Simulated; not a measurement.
# Cl2O2Dy2, HSE06: a self-consistent calculation at fixed positions

Program: an electronic-structure code (development build), plane waves with its own PAW datasets. The cell is a known structure type with other elements put in, at an estimated volume. It was generated, and needn't be a real material.

## Input

Lengths are in Å, energies in eV and positions fractional. Keys for the starting density, mixing and convergence are left out.

```yaml
crystal:
  lattice:
    - [3.948598, 0.0, 0.0]
    - [0.0, 3.948598, 0.0]
    - [0.0, 0.0, 6.692874]
  atoms:
    - { symbol: Cl, position: [0.0, 0.5, 0.635] }
    - { symbol: Cl, position: [0.5, 0.0, 0.365] }
    - { symbol: O, position: [0.0, 0.0, 0.0] }
    - { symbol: O, position: [0.5, 0.5, 0.0] }
    - { symbol: Dy, position: [0.0, 0.5, 0.18], spin: -5.0 }
    - { symbol: Dy, position: [0.5, 0.0, 0.82], spin: 5.0 }
kpoints:
  mp_grid: { grid: [5, 5, 3], shift: [0, 0, 0] }
magnetization:
  spin_polarized: true
scf:
  occupations: { method: fermi_dirac }
hamiltonian:
  pseudopotentials: { kind: paw }
  xc: hse06
basis:
  ecutwfc: 420
```

## Result

- Free energy: -24521.2574 eV per cell, -4086.8762 eV per atom (its zero depends on the PAW datasets)
- Energy extrapolated to zero smearing: -24521.2574 eV per cell
- Valence electrons: 66
- k-points at the start of the run: 12
- Spin: collinear
- Total spin moment of the cell: about 0.0 μB

Electrons near each atom are the smooth valence density's integral over a sphere (radii in Å: Cl 1.28, O 0.95, Dy 1.40). The spheres may overlap, only waves up to 11 Å⁻¹ are summed, and the values aren't ionic charges. The spin moments are the program's own, from other spheres that don't overlap.

| Atom | Electrons | Spin moment, μB |
|---|---|---|
| Cl 1 | 6.29 | 0.00 |
| Cl 2 | 6.29 | 0.00 |
| O 3 | 5.75 | 0.00 |
| O 4 | 5.75 | 0.00 |
| Dy 5 | 17.65 | -4.95 |
| Dy 6 | 17.65 | 4.95 |

Long-wave Fourier components of the smooth valence density, as its integral over the cell times exp(-iG·r), in electrons:

| h k l | d, Å | Re | Im |
|---|---|---|---|
| 0 0 1 | 6.693 | 18.6 | 0.00 |
| 0 1 1 | 3.401 | 0.00 | 18.3 |
| 0 1 -1 | 3.401 | 0.00 | -18.3 |
| 1 0 1 | 3.401 | 0.00 | -18.3 |
| 1 0 -1 | 3.401 | 0.00 | 18.3 |
| 0 0 2 | 3.346 | -8.21 | 0.00 |
| 1 1 0 | 2.792 | -21.3 | 0.00 |
| 1 -1 0 | 2.792 | -21.3 | 0.00 |
| 1 1 1 | 2.577 | 2.42 | 0.00 |
| 1 1 -1 | 2.577 | 2.42 | 0.00 |
| 1 -1 1 | 2.577 | 2.42 | 0.00 |
| 1 -1 -1 | 2.577 | 2.42 | 0.00 |
| 0 1 2 | 2.553 | 0.00 | 22.3 |
| 0 1 -2 | 2.553 | 0.00 | -22.3 |

This state isn't known to be the ground state. A hybrid can settle in a wrong state on a partly filled d or f shell, so these values are doubtful.
